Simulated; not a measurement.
# Hf2Zn4, a composed functional: a self-consistent calculation at fixed positions

Program: an electronic-structure code (development build), plane waves with its own PAW datasets. The cell matches entry 7221109 of the Crystallography Open Database, at 1.026 times its volume per atom.

## Input

Lengths are in Å, energies in eV and positions fractional. Keys for the starting density, mixing and convergence are left out.

```yaml
crystal:
  lattice:
    - [0.0, 3.691025, 3.691025]
    - [3.691025, 0.0, 3.691025]
    - [3.691025, 3.691025, 0.0]
  atoms:
    - { symbol: Hf, position: [0.0, 0.0, 0.0] }
    - { symbol: Hf, position: [0.25, 0.25, 0.25] }
    - { symbol: Zn, position: [0.625, 0.625, 0.625] }
    - { symbol: Zn, position: [0.125, 0.625, 0.625] }
    - { symbol: Zn, position: [0.625, 0.625, 0.125] }
    - { symbol: Zn, position: [0.625, 0.125, 0.625] }
kpoints:
  mp_grid: { grid: [4, 4, 4], shift: [0.0, 0.0, 0.0] }
magnetization:
  spin_polarized: false
scf:
  occupations: { method: fermi_dirac }
  lower_state_search: "off"
hamiltonian:
  pseudopotentials: { kind: paw }
  xc: { exchange: { b88: 0.34, slater: 0.66 }, correlation: pbe }
basis:
  ecutwfc: 420
```

## Result

- Free energy: -44044.0645 eV per cell, -7340.6774 eV per atom (its zero depends on the PAW datasets)
- Energy extrapolated to zero smearing: -44043.9572 eV per cell
- Valence electrons: 100
- k-points at the start of the run: 8
- Spin: not polarised

Electrons near each atom are the smooth valence density's integral over a sphere (radii in Å: Hf 1.40, Zn 1.40). The spheres may overlap, only waves up to 11 Å⁻¹ are summed, and the values aren't ionic charges.

| Atom | Electrons |
|---|---|
| Hf 1 | 23.89 |
| Hf 2 | 23.89 |
| Zn 3 | 11.48 |
| Zn 4 | 11.48 |
| Zn 5 | 11.48 |
| Zn 6 | 11.48 |

Long-wave Fourier components of the smooth valence density, as its integral over the cell times exp(-iG·r), in electrons:

| h k l | d, Å | Re | Im |
|---|---|---|---|
| 0 0 1 | 4.262 | 6.87 | -6.87 |
| 0 1 0 | 4.262 | 6.87 | -6.87 |
| 1 0 0 | 4.262 | 6.87 | -6.87 |
| 1 1 1 | 4.262 | 6.87 | 6.87 |
| 0 1 -1 | 2.610 | 31.2 | 0.00 |
| 1 0 -1 | 2.610 | 31.2 | 0.00 |
| 1 1 2 | 2.610 | 31.2 | 0.00 |
| 1 2 1 | 2.610 | 31.2 | 0.00 |
| 1 -1 0 | 2.610 | 31.2 | 0.00 |
| 2 1 1 | 2.610 | 31.2 | 0.00 |
| 0 1 2 | 2.226 | 23.4 | 23.4 |
| 0 2 1 | 2.226 | 23.4 | 23.4 |
| 1 0 2 | 2.226 | 23.4 | 23.4 |
| 1 1 -1 | 2.226 | 23.4 | -23.4 |

This state isn't known to be the ground state.
